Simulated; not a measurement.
# Sn2Sb2Na2, r2SCAN: a self-consistent calculation at fixed positions

Program: an electronic-structure code (development build), plane waves with its own PAW datasets. The cell is a known structure type with other elements put in, then strained and with its atoms displaced. It was generated, and needn't be a real material.

## Input

Lengths are in Å, energies in eV and positions fractional. Keys for the starting density, mixing and convergence are left out.

```yaml
crystal:
  lattice:
    - [2.071645, 3.610283, 0.007092]
    - [-2.042885, 3.593679, -0.00683]
    - [0.040797, 0.000444, 12.129696]
  atoms:
    - { symbol: Sn, position: [0.015722, 0.999499, 0.354777] }
    - { symbol: Sn, position: [0.999166, 0.993048, 0.853774] }
    - { symbol: Sb, position: [0.307878, 0.366068, 0.472677] }
    - { symbol: Sb, position: [0.670524, 0.667194, 0.978457] }
    - { symbol: Na, position: [0.658638, 0.657056, 0.648069] }
    - { symbol: Na, position: [0.359157, 0.325794, 0.146701] }
kpoints:
  mp_grid: { grid: [5, 5, 2], shift: [0.0, 0.5, 0.5] }
magnetization:
  spin_polarized: false
scf:
  occupations: { method: fermi_dirac }
  lower_state_search: "off"
hamiltonian:
  pseudopotentials: { kind: paw }
  xc: r2scan
basis:
  ecutwfc: 500
```

## Result

- Free energy: -28054.3941 eV per cell, -4675.7323 eV per atom (its zero depends on the PAW datasets)
- Energy extrapolated to zero smearing: -28054.3932 eV per cell
- Valence electrons: 76
- k-points at the start of the run: 25
- Spin: not polarised

Electrons near each atom are the smooth valence density's integral over a sphere (radii in Å: Sn 1.40, Sb 1.40, Na 1.40). The spheres may overlap, only waves up to 11 Å⁻¹ are summed, and the values aren't ionic charges.

| Atom | Electrons |
|---|---|
| Sn 1 | 12.32 |
| Sn 2 | 12.27 |
| Sb 3 | 13.27 |
| Sb 4 | 13.24 |
| Na 5 | 8.20 |
| Na 6 | 8.21 |

Long-wave Fourier components of the smooth valence density, as the integral over the cell of the density times exp(-iG·r), in electrons:

| h k l | d, Å | Re | Im |
|---|---|---|---|
| 0 0 1 | 12.130 | 0.08 | -0.42 |
| 0 0 2 | 6.065 | 14.0 | 15.4 |
| 0 0 3 | 4.043 | 0.52 | -1.40 |
| 1 1 0 | 3.602 | 3.12 | -0.06 |
| 1 0 0 | 3.585 | 1.94 | -0.98 |
| 0 1 0 | 3.560 | -0.23 | 1.26 |
| 1 1 1 | 3.453 | 11.1 | -8.55 |
| 1 1 -1 | 3.453 | -12.5 | -8.74 |
| 1 0 1 | 3.444 | -14.1 | 12.1 |
| 1 0 -1 | 3.433 | 10.8 | 11.1 |
| 0 1 -1 | 3.422 | 14.2 | 8.87 |
| 0 1 1 | 3.411 | -10.3 | 8.71 |
| 1 1 2 | 3.097 | -11.7 | 18.9 |
| 1 1 -2 | 3.097 | -11.3 | -18.2 |

This state isn't known to be the ground state.
